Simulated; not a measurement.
# Fe4Ru2, a composed functional: a self-consistent calculation at fixed positions

Program: an electronic-structure code (development build), plane waves with its own PAW datasets. The cell is a known structure type with other elements put in, at an estimated volume. It was generated, and needn't be a real material.

## Input

Lengths are in Å, energies in eV and positions fractional. Keys for the starting density, mixing and convergence are left out.

```yaml
crystal:
  lattice:
    - [-2.64451369, 2.64451369, 2.35642736]
    - [2.64451369, -2.64451369, 2.35642736]
    - [2.64451369, 2.64451369, -2.35642736]
  atoms:
    - { symbol: Fe, position: [0.665, 0.165, 0.83] }
    - { symbol: Fe, position: [0.165, 0.335, 0.5] }
    - { symbol: Fe, position: [0.335, 0.835, 0.17] }
    - { symbol: Fe, position: [0.835, 0.665, 0.5] }
    - { symbol: Ru, position: [0.25, 0.25, 0.0] }
    - { symbol: Ru, position: [0.75, 0.75, 0.0] }
kpoints:
  mp_grid: { grid: [5, 5, 5], shift: [0.5, 0.5, 0.5] }
magnetization:
  spin_polarized: false
scf:
  occupations: { method: fermi_dirac, width: 0.0998 }
  lower_state_search: "off"
hamiltonian:
  pseudopotentials: { kind: paw }
  xc: { exchange: { rpw86: 0.19, b88: 0.81 }, correlation: lyp }
basis:
  ecutwfc: 420
```

## Result

- Free energy: -29754.3995 eV per cell, -4959.0666 eV per atom (its zero depends on the PAW datasets)
- Energy extrapolated to zero smearing: -29754.2350 eV per cell
- Valence electrons: 96
- k-points at the start of the run: 18
- Spin: not polarised

Electrons near each atom are the smooth valence density's integral over a sphere (radii in Å: Fe 1.40, Ru 1.40). The spheres may overlap, only waves up to 11 Å⁻¹ are summed, and the values aren't ionic charges.

| Atom | Electrons |
|---|---|
| Fe 1 | 16.58 |
| Fe 2 | 16.58 |
| Fe 3 | 16.58 |
| Fe 4 | 16.58 |
| Ru 5 | 16.47 |
| Ru 6 | 16.47 |

Long-wave Fourier components of the smooth valence density, as its integral over the cell times exp(-iG·r), in electrons:

| h k l | d, Å | Re | Im |
|---|---|---|---|
| 0 0 1 | 3.740 | 9.61 | 0.00 |
| 1 -1 0 | 3.740 | 9.61 | 0.00 |
| 1 -1 1 | 2.644 | -3.49 | 0.00 |
| 1 -1 -1 | 2.644 | -3.49 | 0.00 |
| 1 1 -1 | 2.356 | 24.1 | 0.00 |
| 0 1 1 | 2.114 | 26.8 | 0.00 |
| 0 1 -2 | 2.114 | -26.8 | 0.00 |
| 1 0 1 | 2.114 | -26.8 | 0.00 |
| 1 0 -2 | 2.114 | 26.8 | 0.00 |
| 1 -2 0 | 2.114 | -26.8 | 0.00 |
| 1 -2 1 | 2.114 | 26.8 | 0.00 |
| 2 -1 0 | 2.114 | 26.8 | 0.00 |
| 2 -1 -1 | 2.114 | -26.8 | 0.00 |
| 0 2 -1 | 1.994 | -20.1 | 0.00 |

This state isn't known to be the ground state.
